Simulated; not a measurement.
# H6O4Li2, a composed functional: a self-consistent calculation at fixed positions

Program: an electronic-structure code (development build), plane waves with its own PAW datasets. The cell matches entry 2106174 of the Crystallography Open Database, at 0.980 times its volume per atom.

## Input

Lengths are in Å, energies in eV and positions fractional. Keys for the starting density, mixing and convergence are left out.

```yaml
crystal:
  lattice:
    - [3.660537, 4.102583, 0.0]
    - [3.660537, -4.102583, 0.0]
    - [1.099373, 0.0, -2.972008]
  atoms:
    - { symbol: H, position: [0.225, 0.989, 0.996] }
    - { symbol: H, position: [0.011, 0.775, 0.004] }
    - { symbol: H, position: [0.775, 0.011, 0.004] }
    - { symbol: H, position: [0.989, 0.225, 0.996] }
    - { symbol: O, position: [0.2066, 0.7934, 0.0] }
    - { symbol: O, position: [0.7934, 0.2066, 0.0] }
    - { symbol: Li, position: [0.3474, 0.6526, 0.5] }
    - { symbol: Li, position: [0.6526, 0.3474, 0.5] }
    - { symbol: H, position: [0.237, 0.237, 0.369] }
    - { symbol: H, position: [0.763, 0.763, 0.631] }
    - { symbol: O, position: [0.2857, 0.2857, 0.6048] }
    - { symbol: O, position: [0.7143, 0.7143, 0.3952] }
kpoints:
  mp_grid: { grid: [4, 4, 6], shift: [0.5, 0.5, 0.5] }
magnetization:
  spin_polarized: false
scf:
  occupations: { method: fermi_dirac }
  lower_state_search: "off"
hamiltonian:
  pseudopotentials: { kind: paw }
  xc: { exchange: r2scan, correlation: pbe }
basis:
  ecutwfc: 500
```

## Result

- Free energy: -2785.0477 eV per cell, -232.0873 eV per atom (its zero depends on the PAW datasets)
- Energy extrapolated to zero smearing: -2785.0477 eV per cell
- Valence electrons: 36
- k-points at the start of the run: 30
- Spin: not polarised

Electrons near each atom are the smooth valence density's integral over a sphere (radii in Å: H 0.66, O 0.95, Li 1.40). The spheres may overlap, only waves up to 11 Å⁻¹ are summed, and the values aren't ionic charges.

| Atom | Electrons |
|---|---|
| H 1 | 0.85 |
| H 2 | 0.85 |
| H 3 | 0.85 |
| H 4 | 0.85 |
| O 5 | 5.93 |
| O 6 | 5.93 |
| Li 7 | 3.68 |
| Li 8 | 3.68 |
| H 9 | 1.16 |
| H 10 | 1.16 |
| O 11 | 5.93 |
| O 12 | 5.93 |

Long-wave Fourier components of the smooth valence density, as its integral over the cell times exp(-iG·r), in electrons:

| h k l | d, Å | Re | Im |
|---|---|---|---|
| 0 1 0 | 5.266 | -0.47 | 0.00 |
| 1 0 0 | 5.266 | -0.47 | 0.00 |
| 1 -1 0 | 4.103 | 1.66 | 0.00 |
| 1 1 0 | 3.433 | 4.29 | 0.00 |
| 0 0 1 | 2.972 | -0.93 | 0.00 |
| 0 1 1 | 2.945 | 12.1 | 0.00 |
| 1 0 1 | 2.945 | 12.1 | 0.00 |
| 1 1 1 | 2.773 | 10.1 | 0.00 |
| 0 2 0 | 2.633 | -16.7 | 0.00 |
| 2 0 0 | 2.633 | -16.7 | 0.00 |
| 1 -2 0 | 2.541 | -5.14 | 0.00 |
| 2 -1 0 | 2.541 | -5.14 | 0.00 |
| 1 -1 1 | 2.407 | -11.9 | 0.00 |
| 1 -1 -1 | 2.407 | -11.9 | 0.00 |

This state isn't known to be the ground state.
